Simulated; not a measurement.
# SbMn2Na2O6, PBE: a self-consistent calculation at fixed positions

Program: an electronic-structure code (development build), plane waves with its own PAW datasets. The cell is a crystal's, with a point defect. It was generated, and needn't be a real material.

## Input

Lengths are in Å, energies in eV and positions fractional. Keys for the starting density, mixing and convergence are left out.

```yaml
crystal:
  lattice:
    - [2.88943, 4.624748, 0.156567]
    - [2.647146, -4.484502, -0.015842]
    - [1.735287, -0.050707, -5.282415]
  atoms:
    - { symbol: Sb, position: [0.00971, 0.010659, 0.998561] }
    - { symbol: Mn, position: [0.676094, 0.353013, 0.998201] }
    - { symbol: Mn, position: [0.33896, 0.695182, 0.998183] }
    - { symbol: Na, position: [0.83519, 0.180802, 0.503049] }
    - { symbol: Na, position: [0.149468, 0.825831, 0.482979] }
    - { symbol: O, position: [0.635888, 0.93423, 0.209805] }
    - { symbol: O, position: [0.059401, 0.361854, 0.784738] }
    - { symbol: O, position: [0.383885, 0.048415, 0.793941] }
    - { symbol: O, position: [0.929466, 0.606861, 0.211284] }
    - { symbol: O, position: [0.757394, 0.746116, 0.804511] }
    - { symbol: O, position: [0.257127, 0.247602, 0.190342] }
kpoints:
  mp_grid: { grid: [4, 4, 4], shift: [0.5, 0.0, 0.5] }
magnetization:
  spin_polarized: false
scf:
  occupations: { method: fermi_dirac }
  lower_state_search: "off"
hamiltonian:
  pseudopotentials: { kind: paw }
  xc: pbe
basis:
  ecutwfc: 420
```

## Result

- Free energy: -20657.8054 eV per cell, -1877.9823 eV per atom (its zero depends on the PAW datasets)
- Energy extrapolated to zero smearing: -20657.5893 eV per cell
- Valence electrons: 99
- k-points at the start of the run: 32
- Spin: not polarised

Electrons near each atom are the smooth valence density's integral over a sphere (radii in Å: Sb 1.40, Mn 1.40, Na 1.40, O 0.95). The spheres may overlap, only waves up to 11 Å⁻¹ are summed, and the values aren't ionic charges.

| Atom | Electrons |
|---|---|
| Sb 1 | 14.02 |
| Mn 2 | 14.56 |
| Mn 3 | 14.59 |
| Na 4 | 8.52 |
| Na 5 | 8.50 |
| O 6 | 5.64 |
| O 7 | 5.72 |
| O 8 | 5.67 |
| O 9 | 5.67 |
| O 10 | 5.69 |
| O 11 | 5.70 |

Long-wave Fourier components of the smooth valence density, as its integral over the cell times exp(-iG·r), in electrons:

| h k l | d, Å | Re | Im |
|---|---|---|---|
| 0 0 1 | 5.322 | 31.5 | -0.25 |
| 1 0 0 | 4.702 | 9.90 | 1.13 |
| 1 -1 0 | 4.548 | -7.37 | -1.75 |
| 0 1 0 | 4.462 | 8.45 | 0.67 |
| 1 0 1 | 4.033 | -8.21 | -0.74 |
| 0 1 1 | 3.966 | -4.62 | 1.31 |
| 1 -1 -1 | 3.520 | 7.42 | -0.84 |
| 1 -1 1 | 3.399 | 5.35 | -1.15 |
| 1 0 -1 | 3.169 | -9.05 | -0.23 |
| 0 1 -1 | 3.050 | -7.54 | 0.71 |
| 1 1 1 | 2.703 | 14.1 | -5.29 |
| 2 -1 0 | 2.703 | 11.8 | -0.30 |
| 0 0 2 | 2.661 | 18.9 | 1.45 |
| 1 1 0 | 2.648 | 15.8 | -5.23 |

This state isn't known to be the ground state.
